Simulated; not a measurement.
# Ga4Se4, r2SCAN: a self-consistent calculation at fixed positions

Program: an electronic-structure code (development build), plane waves with its own PAW datasets. The cell is a slab in vacuum. It was generated, and needn't be a real material.

## Input

Lengths are in Å, energies in eV and positions fractional. Keys for the starting density, mixing and convergence are left out.

```yaml
crystal:
  lattice:
    - [4.044606, 0.0, 0.0]
    - [-2.12267, -3.662494, 0.0]
    - [0.0, 0.0, 28.67993877]
  atoms:
    - { symbol: Ga, position: [0.615524, 0.456214, 0.29637441] }
    - { symbol: Ga, position: [0.861753, 0.137899, 0.40097256] }
    - { symbol: Ga, position: [0.261358, 0.76914, 0.52985653] }
    - { symbol: Ga, position: [0.596812, 0.458001, 0.65073121] }
    - { symbol: Se, position: [0.194428, 0.627777, 0.35145448] }
    - { symbol: Se, position: [0.56159, 0.416306, 0.47212261] }
    - { symbol: Se, position: [0.045922, 0.182431, 0.60288384] }
    - { symbol: Se, position: [0.306918, 0.748225, 0.70362559] }
kpoints:
  mp_grid: { grid: [5, 5, 1], shift: [0.5, 0.5, 0.0] }
magnetization:
  spin_polarized: false
scf:
  occupations: { method: fermi_dirac, width: 0.0113 }
  lower_state_search: "off"
hamiltonian:
  pseudopotentials: { kind: paw }
  xc: r2scan
efield:
  axis: 3
  dipole_correction: true
  amplitude: 0.089
basis:
  ecutwfc: 500
```

## Result

- Free energy: -37073.9019 eV per cell, -4634.2377 eV per atom (its zero depends on the PAW datasets)
- Energy extrapolated to zero smearing: -37073.9002 eV per cell
- Valence electrons: 116
- k-points at the start of the run: 13
- Spin: not polarised

Electrons near each atom are the smooth valence density's integral over a sphere (radii in Å: Ga 1.40, Se 1.40). The spheres may overlap, only waves up to 11 Å⁻¹ are summed, and the values aren't ionic charges.

| Atom | Electrons |
|---|---|
| Ga 1 | 11.67 |
| Ga 2 | 11.77 |
| Ga 3 | 11.50 |
| Ga 4 | 11.76 |
| Se 5 | 15.12 |
| Se 6 | 14.80 |
| Se 7 | 14.95 |
| Se 8 | 14.80 |

Long-wave Fourier components of the smooth valence density, as its integral over the cell times exp(-iG·r), in electrons:

| h k l | d, Å | Re | Im |
|---|---|---|---|
| 0 0 1 | 28.680 | -76.9 | 2.26 |
| 0 0 2 | 14.340 | 2.61 | -0.98 |
| 0 0 3 | 9.560 | 32.8 | -2.04 |
| 0 0 4 | 7.170 | -13.2 | 2.50 |
| 0 0 5 | 5.736 | -15.4 | -0.37 |
| 0 0 6 | 4.780 | 16.1 | 0.02 |
| 0 0 7 | 4.097 | -2.42 | -3.40 |
| 0 1 0 | 3.663 | -25.7 | 0.68 |
| 0 1 1 | 3.633 | 7.65 | 14.3 |
| 0 1 -1 | 3.633 | 19.0 | -4.55 |
| 0 0 8 | 3.585 | 2.76 | 6.68 |
| 1 -1 0 | 3.581 | -6.78 | 2.27 |
| 1 -1 1 | 3.554 | -1.54 | -2.02 |
| 1 -1 -1 | 3.554 | 5.44 | -3.42 |

This state isn't known to be the ground state.
